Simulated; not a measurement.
# Sr7Ir16, r2SCAN: a self-consistent calculation at fixed positions

Program: an electronic-structure code (development build), plane waves with its own PAW datasets. The cell is a crystal's, with a point defect. It was generated, and needn't be a real material.

## Input

Lengths are in Å, energies in eV and positions fractional. Keys for the starting density, mixing and convergence are left out.

```yaml
crystal:
  lattice:
    - [-3.916602, 7.852289, 4.077343]
    - [3.621444, -3.91728, 7.841798]
    - [3.981225, 4.022177, -0.127442]
  atoms:
    - { symbol: Sr, position: [0.001219, 0.99708, 0.995233] }
    - { symbol: Sr, position: [0.001056, 0.500211, 0.505554] }
    - { symbol: Sr, position: [0.503248, 0.75081, 0.753273] }
    - { symbol: Sr, position: [0.49929, 0.250113, 0.24714] }
    - { symbol: Sr, position: [0.129353, 0.182012, 0.41767] }
    - { symbol: Sr, position: [0.128921, 0.69205, 0.936689] }
    - { symbol: Sr, position: [0.629547, 0.441398, 0.696816] }
    - { symbol: Ir, position: [0.315679, 0.466091, 0.089561], spin: 1.0 }
    - { symbol: Ir, position: [0.310905, 0.969617, 0.591391], spin: 1.0 }
    - { symbol: Ir, position: [0.81028, 0.222601, 0.848194], spin: 1.0 }
    - { symbol: Ir, position: [0.810547, 0.716258, 0.347087], spin: 1.0 }
    - { symbol: Ir, position: [0.061462, 0.341978, 0.965418], spin: 1.0 }
    - { symbol: Ir, position: [0.063607, 0.842914, 0.477854], spin: 1.0 }
    - { symbol: Ir, position: [0.557066, 0.592465, 0.224366], spin: 1.0 }
    - { symbol: Ir, position: [0.55994, 0.094267, 0.71688], spin: 1.0 }
    - { symbol: Ir, position: [0.306084, 0.46163, 0.601016], spin: 1.0 }
    - { symbol: Ir, position: [0.312111, 0.966074, 0.098441], spin: 1.0 }
    - { symbol: Ir, position: [0.813945, 0.219291, 0.346755], spin: 1.0 }
    - { symbol: Ir, position: [0.809199, 0.718552, 0.848532], spin: 1.0 }
    - { symbol: Ir, position: [0.311532, 0.72057, 0.343122], spin: 1.0 }
    - { symbol: Ir, position: [0.311572, 0.21672, 0.840052], spin: 1.0 }
    - { symbol: Ir, position: [0.80937, 0.963329, 0.595568], spin: 1.0 }
    - { symbol: Ir, position: [0.807664, 0.46435, 0.097196], spin: 1.0 }
kpoints:
  mp_grid: { grid: [2, 2, 4], shift: [0.5, 0.5, 0.0] }
magnetization:
  spin_polarized: true
scf:
  occupations: { method: methfessel_paxton, width: 0.2833 }
hamiltonian:
  pseudopotentials: { kind: paw }
  xc: r2scan
basis:
  ecutwfc: 500
```

## Result

- Free energy: -216066.8618 eV per cell, -9394.2114 eV per atom (its zero depends on the PAW datasets)
- Energy extrapolated to zero smearing: -216066.8675 eV per cell
- Valence electrons: 342
- k-points at the start of the run: 8
- Spin: collinear

Electrons near each atom are the smooth valence density's integral over a sphere (radii in Å: Sr 1.40, Ir 1.40). The spheres may overlap, only waves up to 11 Å⁻¹ are summed, and the values aren't ionic charges. The spin moments are the program's own, from other spheres that don't overlap.

| Atom | Electrons | Spin moment, μB |
|---|---|---|
| Sr 1 | 8.13 | -0.02 |
| Sr 2 | 8.14 | -0.02 |
| Sr 3 | 8.11 | -0.02 |
| Sr 4 | 8.13 | -0.02 |
| Sr 5 | 8.15 | -0.02 |
| Sr 6 | 8.14 | -0.02 |
| Sr 7 | 8.15 | -0.02 |
| Ir 8 | 15.89 | 0.33 |
| Ir 9 | 15.88 | 0.38 |
| Ir 10 | 15.84 | 0.47 |
| Ir 11 | 15.83 | 0.49 |
| Ir 12 | 15.87 | 0.26 |
| Ir 13 | 15.89 | 0.27 |
| Ir 14 | 15.84 | 0.33 |
| Ir 15 | 15.79 | 0.40 |
| Ir 16 | 15.86 | 0.21 |
| Ir 17 | 15.85 | 0.22 |
| Ir 18 | 15.81 | 0.31 |
| Ir 19 | 15.82 | 0.27 |
| Ir 20 | 15.87 | 0.44 |
| Ir 21 | 15.91 | 0.38 |
| Ir 22 | 15.80 | 0.59 |
| Ir 23 | 15.89 | 0.48 |

Long-wave Fourier components of the smooth valence density, as its integral over the cell times exp(-iG·r), in electrons:

| h k l | d, Å | Re | Im |
|---|---|---|---|
| 0 1 0 | 9.389 | -8.02 | -3.80 |
| 1 0 0 | 9.197 | 5.26 | -6.96 |
| 1 -1 0 | 7.063 | 3.80 | -9.39 |
| 1 1 0 | 6.168 | 6.80 | -4.75 |
| 0 0 1 | 5.430 | -2.48 | 7.88 |
| 1 0 1 | 5.380 | -3.82 | -5.15 |
| 1 -1 1 | 4.844 | -4.16 | -3.14 |
| 0 1 -1 | 4.708 | -48.3 | -55.3 |
| 0 2 0 | 4.695 | -6.35 | -1.32 |
| 0 1 1 | 4.693 | -6.24 | 2.93 |
| 2 0 0 | 4.599 | -51.0 | 53.1 |
| 1 1 1 | 4.510 | -46.8 | -56.0 |
| 1 -2 0 | 4.430 | -47.3 | -54.9 |
| 2 -1 0 | 4.369 | 1.53 | 5.45 |

This state isn't known to be the ground state.
